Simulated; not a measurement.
# Nd4Cr4As4O4, PBE: a self-consistent calculation at fixed positions

Program: an electronic-structure code (development build), plane waves with its own PAW datasets. The cell is a slab in vacuum. It was generated, and needn't be a real material.

## Input

Lengths are in Å, energies in eV and positions fractional. Keys for the starting density, mixing and convergence are left out.

```yaml
crystal:
  lattice:
    - [4.013079, 0.0, 0.0]
    - [0.009052, 4.020167, 0.0]
    - [0.0, 0.0, 28.882226]
  atoms:
    - { symbol: Nd, position: [0.785956, 0.216084, 0.021725] }
    - { symbol: Nd, position: [0.786053, 0.184331, 0.333151] }
    - { symbol: Nd, position: [0.2676, 0.734859, 0.248098] }
    - { symbol: Nd, position: [0.272934, 0.732959, 0.55428] }
    - { symbol: Cr, position: [0.740291, 0.742803, 0.131997] }
    - { symbol: Cr, position: [0.738144, 0.71983, 0.444396] }
    - { symbol: Cr, position: [0.274143, 0.264536, 0.134249] }
    - { symbol: Cr, position: [0.297959, 0.246652, 0.444717] }
    - { symbol: As, position: [0.778822, 0.221843, 0.183202] }
    - { symbol: As, position: [0.72355, 0.246132, 0.495189] }
    - { symbol: As, position: [0.25074, 0.723689, 0.081806] }
    - { symbol: As, position: [0.25483, 0.747407, 0.389107] }
    - { symbol: O, position: [0.751261, 0.733705, 0.290026] }
    - { symbol: O, position: [0.818784, 0.69098, 0.600744] }
    - { symbol: O, position: [0.252039, 0.246141, 0.291143] }
    - { symbol: O, position: [0.281931, 0.221472, 0.601497] }
kpoints:
  mp_grid: { grid: [5, 5, 1], shift: [0.5, 0.0, 0.0] }
magnetization:
  spin_polarized: false
scf:
  occupations: { method: fermi_dirac }
  lower_state_search: "off"
hamiltonian:
  pseudopotentials: { kind: paw }
  xc: pbe
basis:
  ecutwfc: 420
```

## Result

- Free energy: -64529.6912 eV per cell, -4033.1057 eV per atom (its zero depends on the PAW datasets)
- Energy extrapolated to zero smearing: -64528.3935 eV per cell
- Valence electrons: 196
- k-points at the start of the run: 13
- Spin: not polarised

Electrons near each atom are the smooth valence density's integral over a sphere (radii in Å: Nd 1.40, Cr 1.40, As 1.40, O 0.95). The spheres may overlap, only waves up to 11 Å⁻¹ are summed, and the values aren't ionic charges.

| Atom | Electrons |
|---|---|
| Nd 1 | 11.45 |
| Nd 2 | 11.60 |
| Nd 3 | 11.54 |
| Nd 4 | 11.45 |
| Cr 5 | 13.41 |
| Cr 6 | 13.37 |
| Cr 7 | 13.42 |
| Cr 8 | 13.44 |
| As 9 | 14.28 |
| As 10 | 14.34 |
| As 11 | 14.27 |
| As 12 | 14.20 |
| O 13 | 5.68 |
| O 14 | 5.34 |
| O 15 | 5.67 |
| O 16 | 5.33 |

Long-wave Fourier components of the smooth valence density, as the integral over the cell of the density times exp(-iG·r), in electrons:

| h k l | d, Å | Re | Im |
|---|---|---|---|
| 0 0 1 | 28.882 | -33.6 | -88.7 |
| 0 0 2 | 14.441 | 29.4 | -24.4 |
| 0 0 3 | 9.627 | -25.9 | -24.6 |
| 0 0 4 | 7.221 | -13.0 | -5.27 |
| 0 0 5 | 5.776 | -3.14 | -2.61 |
| 0 0 6 | 4.814 | -7.49 | 26.8 |
| 0 0 7 | 4.126 | 29.8 | -14.7 |
| 0 1 0 | 4.020 | -0.85 | 0.45 |
| 1 0 0 | 4.013 | -3.90 | -0.50 |
| 0 1 1 | 3.982 | 1.58 | -5.66 |
| 0 1 -1 | 3.982 | 1.44 | -1.61 |
| 1 0 1 | 3.975 | 7.24 | 4.75 |
| 1 0 -1 | 3.975 | 5.82 | 3.19 |
| 0 1 2 | 3.873 | -2.73 | 2.18 |

This state isn't known to be the ground state. Spin polarisation was switched off, and a magnetic state may lie much lower.
